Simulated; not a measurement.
# Rh2MnSn, PBE: a self-consistent calculation at fixed positions

Program: an electronic-structure code (development build), plane waves with its own PAW datasets. The cell is a known structure type with other elements put in, then strained and with its atoms displaced. It was generated, and needn't be a real material.

## Input

Lengths are in Å, energies in eV and positions fractional. Keys for the starting density, mixing and convergence are left out.

```yaml
crystal:
  lattice:
    - [-0.023057, 3.081734, 3.161612]
    - [3.069775, -0.04632, 3.184875]
    - [3.051374, 3.086597, -0.02792]
  atoms:
    - { symbol: Rh, position: [0.238152, 0.242111, 0.257339] }
    - { symbol: Rh, position: [0.809431, 0.715497, 0.719933] }
    - { symbol: Mn, position: [0.060074, 0.981514, 0.954375] }
    - { symbol: Sn, position: [0.495728, 0.461868, 0.512967] }
kpoints:
  mp_grid: { grid: [5, 5, 5], shift: [0.5, 0.0, 0.0] }
magnetization:
  spin_polarized: false
scf:
  occupations: { method: fermi_dirac }
  lower_state_search: "off"
hamiltonian:
  pseudopotentials: { kind: paw }
  xc: pbe
basis:
  ecutwfc: 420
```

## Result

- Free energy: -22728.3778 eV per cell, -5682.0944 eV per atom (its zero depends on the PAW datasets)
- Energy extrapolated to zero smearing: -22728.2086 eV per cell
- Valence electrons: 63
- k-points at the start of the run: 63
- Spin: not polarised

Electrons near each atom are the smooth valence density's integral over a sphere (radii in Å: Rh 1.40, Mn 1.40, Sn 1.40). The spheres may overlap, only waves up to 11 Å⁻¹ are summed, and the values aren't ionic charges.

| Atom | Electrons |
|---|---|
| Rh 1 | 16.39 |
| Rh 2 | 16.40 |
| Mn 3 | 14.51 |
| Sn 4 | 12.58 |

Long-wave Fourier components of the smooth valence density, as its integral over the cell times exp(-iG·r), in electrons:

| h k l | d, Å | Re | Im |
|---|---|---|---|
| 0 1 0 | 3.638 | 0.25 | -1.17 |
| 0 0 1 | 3.608 | -1.20 | 3.81 |
| 1 0 0 | 3.603 | 6.73 | -5.30 |
| 1 1 1 | 3.566 | 1.74 | -1.46 |
| 1 1 0 | 3.187 | -3.61 | -0.16 |
| 1 0 1 | 3.107 | -2.93 | 0.30 |
| 0 1 1 | 3.072 | -3.08 | 1.10 |
| 0 1 -1 | 2.243 | 29.6 | 1.45 |
| 1 0 -1 | 2.213 | 26.5 | -7.62 |
| 1 2 1 | 2.210 | 28.6 | 6.47 |
| 2 1 1 | 2.207 | 28.3 | -3.01 |
| 1 -1 0 | 2.199 | 26.9 | -9.19 |
| 1 1 2 | 2.170 | 28.3 | 4.97 |
| 1 2 0 | 1.921 | 2.02 | -3.56 |

This state isn't known to be the ground state.
